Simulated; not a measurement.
# CoCeGe3, PBE: a self-consistent calculation at fixed positions

Program: an electronic-structure code (development build), plane waves with its own PAW datasets. The cell matches entry 1527922 of the Crystallography Open Database, at 1.050 times its volume per atom.

## Input

Lengths are in Å, energies in eV and positions fractional. Keys for the starting density, mixing and convergence are left out.

```yaml
crystal:
  lattice:
    - [0.0, 4.389813, 0.0]
    - [4.389813, 0.0, 0.0]
    - [2.194907, 2.194907, -4.995252]
  atoms:
    - { symbol: Co, position: [0.0, 0.0, 0.0] }
    - { symbol: Ce, position: [0.3344, 0.3344, 0.3312] }
    - { symbol: Ge, position: [0.7707, 0.7707, 0.4586] }
    - { symbol: Ge, position: [0.5985, 0.0985, 0.803] }
    - { symbol: Ge, position: [0.0985, 0.5985, 0.803] }
kpoints:
  mp_grid: { grid: [5, 5, 4], shift: [0.0, 0.0, 0.0] }
magnetization:
  spin_polarized: false
scf:
  occupations: { method: fermi_dirac, width: 0.0259 }
  lower_state_search: "off"
hamiltonian:
  pseudopotentials: { kind: paw }
  xc: pbe
basis:
  ecutwfc: 420
```

## Result

- Free energy: -24589.4452 eV per cell, -4917.8890 eV per atom (its zero depends on the PAW datasets)
- Energy extrapolated to zero smearing: -24589.4377 eV per cell
- Valence electrons: 71
- k-points at the start of the run: 33
- Spin: not polarised

Electrons near each atom are the smooth valence density's integral over a sphere (radii in Å: Co 1.39, Ce 1.40, Ge 1.40). The spheres may overlap, only waves up to 11 Å⁻¹ are summed, and the values aren't ionic charges.

| Atom | Electrons |
|---|---|
| Co 1 | 16.88 |
| Ce 2 | 9.34 |
| Ge 3 | 13.03 |
| Ge 4 | 12.97 |
| Ge 5 | 12.97 |

Long-wave Fourier components of the smooth valence density, as its integral over the cell times exp(-iG·r), in electrons:

| h k l | d, Å | Re | Im |
|---|---|---|---|
| 0 0 1 | 4.995 | 7.38 | 12.4 |
| 0 1 0 | 4.019 | 12.4 | 5.22 |
| 0 1 1 | 4.019 | 12.4 | -5.22 |
| 1 0 0 | 4.019 | 12.4 | 5.22 |
| 1 0 1 | 4.019 | 12.4 | -5.22 |
| 1 1 1 | 3.104 | 7.78 | 0.00 |
| 1 -1 0 | 3.104 | 7.78 | 0.00 |
| 0 1 2 | 2.653 | 11.9 | 8.36 |
| 0 1 -1 | 2.653 | 11.9 | -8.36 |
| 1 0 2 | 2.653 | 11.9 | 8.36 |
| 1 0 -1 | 2.653 | 11.9 | -8.36 |
| 1 1 0 | 2.636 | -4.47 | 22.2 |
| 1 -1 1 | 2.636 | -4.47 | -22.2 |
| 1 -1 -1 | 2.636 | -4.47 | 22.2 |

This state isn't known to be the ground state.
